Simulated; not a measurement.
# Cs2La2Zn2Te6, r2SCAN: a self-consistent calculation at fixed positions

Program: an electronic-structure code (development build), plane waves with its own PAW datasets. The cell is a slab in vacuum. It was generated, and needn't be a real material.

## Input

Lengths are in Å, energies in eV and positions fractional. Keys for the starting density, mixing and convergence are left out.

```yaml
crystal:
  lattice:
    - [8.595685, 0.0, 0.0]
    - [0.407538, 12.182138, 0.0]
    - [0.0, 0.0, 20.99529138]
  atoms:
    - { symbol: Cs, position: [0.5215, 0.735826, 0.40485268] }
    - { symbol: Cs, position: [0.413419, 0.243919, 0.50870209] }
    - { symbol: La, position: [0.888554, 0.998011, 0.56037316] }
    - { symbol: La, position: [0.912305, 0.505314, 0.5785844] }
    - { symbol: Zn, position: [0.01657, 0.769894, 0.45382132] }
    - { symbol: Zn, position: [0.846333, 0.244567, 0.43457396] }
    - { symbol: Te, position: [0.228219, 0.924012, 0.50164592] }
    - { symbol: Te, position: [0.734166, 0.432531, 0.43362059] }
    - { symbol: Te, position: [0.665216, 0.037634, 0.42830808] }
    - { symbol: Te, position: [0.202749, 0.56654, 0.47170098] }
    - { symbol: Te, position: [0.791032, 0.753603, 0.55799572] }
    - { symbol: Te, position: [0.005264, 0.26144, 0.59514732] }
kpoints:
  mp_grid: { grid: [2, 2, 1], shift: [0.0, 0.5, 0.0] }
magnetization:
  spin_polarized: false
scf:
  occupations: { method: gaussian, width: 0.153 }
  lower_state_search: "off"
hamiltonian:
  pseudopotentials: { kind: paw }
  xc: r2scan
efield:
  axis: 3
  dipole_correction: true
basis:
  ecutwfc: 500
```

## Result

- Free energy: -72529.4104 eV per cell, -6044.1175 eV per atom (its zero depends on the PAW datasets)
- Energy extrapolated to zero smearing: -72529.4104 eV per cell
- Valence electrons: 160
- k-points at the start of the run: 2
- Spin: not polarised

Electrons near each atom are the smooth valence density's integral over a sphere (radii in Å: Cs 1.40, La 1.40, Zn 1.40, Te 1.40). The spheres may overlap, only waves up to 11 Å⁻¹ are summed, and the values aren't ionic charges.

| Atom | Electrons |
|---|---|
| Cs 1 | 6.67 |
| Cs 2 | 6.67 |
| La 3 | 8.05 |
| La 4 | 8.07 |
| Zn 5 | 10.82 |
| Zn 6 | 10.94 |
| Te 7 | 14.04 |
| Te 8 | 14.12 |
| Te 9 | 14.03 |
| Te 10 | 14.02 |
| Te 11 | 14.16 |
| Te 12 | 14.13 |

Long-wave Fourier components of the smooth valence density, as the integral over the cell of the density times exp(-iG·r), in electrons:

| h k l | d, Å | Re | Im |
|---|---|---|---|
| 0 0 1 | 20.995 | -146 | -5.08 |
| 0 1 0 | 12.182 | 1.23 | 3.67 |
| 0 1 1 | 10.537 | 1.54 | -5.08 |
| 0 1 -1 | 10.537 | -5.12 | -5.48 |
| 0 0 2 | 10.498 | 108 | 10.5 |
| 1 0 0 | 8.591 | 34.9 | 28.4 |
| 0 1 2 | 7.952 | -0.52 | 8.07 |
| 0 1 -2 | 7.952 | 6.87 | 10.6 |
| 1 0 1 | 7.951 | -27.1 | -6.05 |
| 1 0 -1 | 7.951 | -35.6 | -40.0 |
| 1 1 0 | 7.134 | 4.39 | -1.62 |
| 0 0 3 | 6.998 | -59.0 | -15.8 |
| 1 -1 0 | 6.913 | -19.7 | 2.14 |
| 1 1 1 | 6.755 | 1.94 | -14.0 |

This state isn't known to be the ground state.
